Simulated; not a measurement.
# CaRe2, LDA: a self-consistent calculation at fixed positions

Program: an electronic-structure code (development build), plane waves with its own PAW datasets. The cell is a known structure type with other elements put in, at an estimated volume. It was generated, and needn't be a real material.

## Input

Lengths are in Å, energies in eV and positions fractional. Keys for the starting density, mixing and convergence are left out.

```yaml
crystal:
  lattice:
    - [0.0, 2.86803008, 2.86803008]
    - [2.86803008, 0.0, 2.86803008]
    - [2.86803008, 2.86803008, 0.0]
  atoms:
    - { symbol: Ca, position: [0.0, 0.0, 0.0] }
    - { symbol: Re, position: [0.25, 0.25, 0.25], spin: 2, spin_axis: [0.89705, 0.33026, -0.29365] }
    - { symbol: Re, position: [0.75, 0.75, 0.75], spin: 2, spin_axis: [-0.35855, -0.26823, 0.89415] }
kpoints:
  mp_grid: { grid: [5, 5, 5], shift: [0.0, 0.0, 0.0] }
magnetization:
  noncollinear: true
  spin_orbit: false
scf:
  occupations: { method: fermi_dirac, width: 0.0183 }
hamiltonian:
  pseudopotentials: { kind: paw }
  xc: lda
basis:
  ecutwfc: 420
```

## Result

- Free energy: -22979.3992 eV per cell, -7659.7997 eV per atom (its zero depends on the PAW datasets)
- Energy extrapolated to zero smearing: -22979.3975 eV per cell
- Valence electrons: 40
- k-points at the start of the run: 10
- Spin: spinor wavefunctions, with every site's spin moment under 0.01 μB

Electrons near each atom are the smooth valence density's integral over a sphere (radii in Å: Ca 1.40, Re 1.40). The spheres may overlap, only waves up to 11 Å⁻¹ are summed, and the values aren't ionic charges.

| Atom | Electrons |
|---|---|
| Ca 1 | 10.21 |
| Re 2 | 13.88 |
| Re 3 | 13.88 |

Long-wave Fourier components of the smooth valence density, as its integral over the cell times exp(-iG·r), in electrons:

| h k l | d, Å | Re | Im |
|---|---|---|---|
| 0 0 1 | 3.312 | 6.22 | 0.00 |
| 0 1 0 | 3.312 | 6.22 | 0.00 |
| 1 0 0 | 3.312 | 6.22 | 0.00 |
| 1 1 1 | 3.312 | 6.22 | 0.00 |
| 0 1 1 | 2.868 | -10.1 | 0.00 |
| 1 0 1 | 2.868 | -10.1 | 0.00 |
| 1 1 0 | 2.868 | -10.1 | 0.00 |
| 0 1 -1 | 2.028 | 13.0 | 0.00 |
| 1 0 -1 | 2.028 | 13.0 | 0.00 |
| 1 1 2 | 2.028 | 13.0 | 0.00 |
| 1 2 1 | 2.028 | 13.0 | 0.00 |
| 1 -1 0 | 2.028 | 13.0 | 0.00 |
| 2 1 1 | 2.028 | 13.0 | 0.00 |
| 0 1 2 | 1.730 | 2.71 | 0.00 |

This state isn't known to be the ground state.
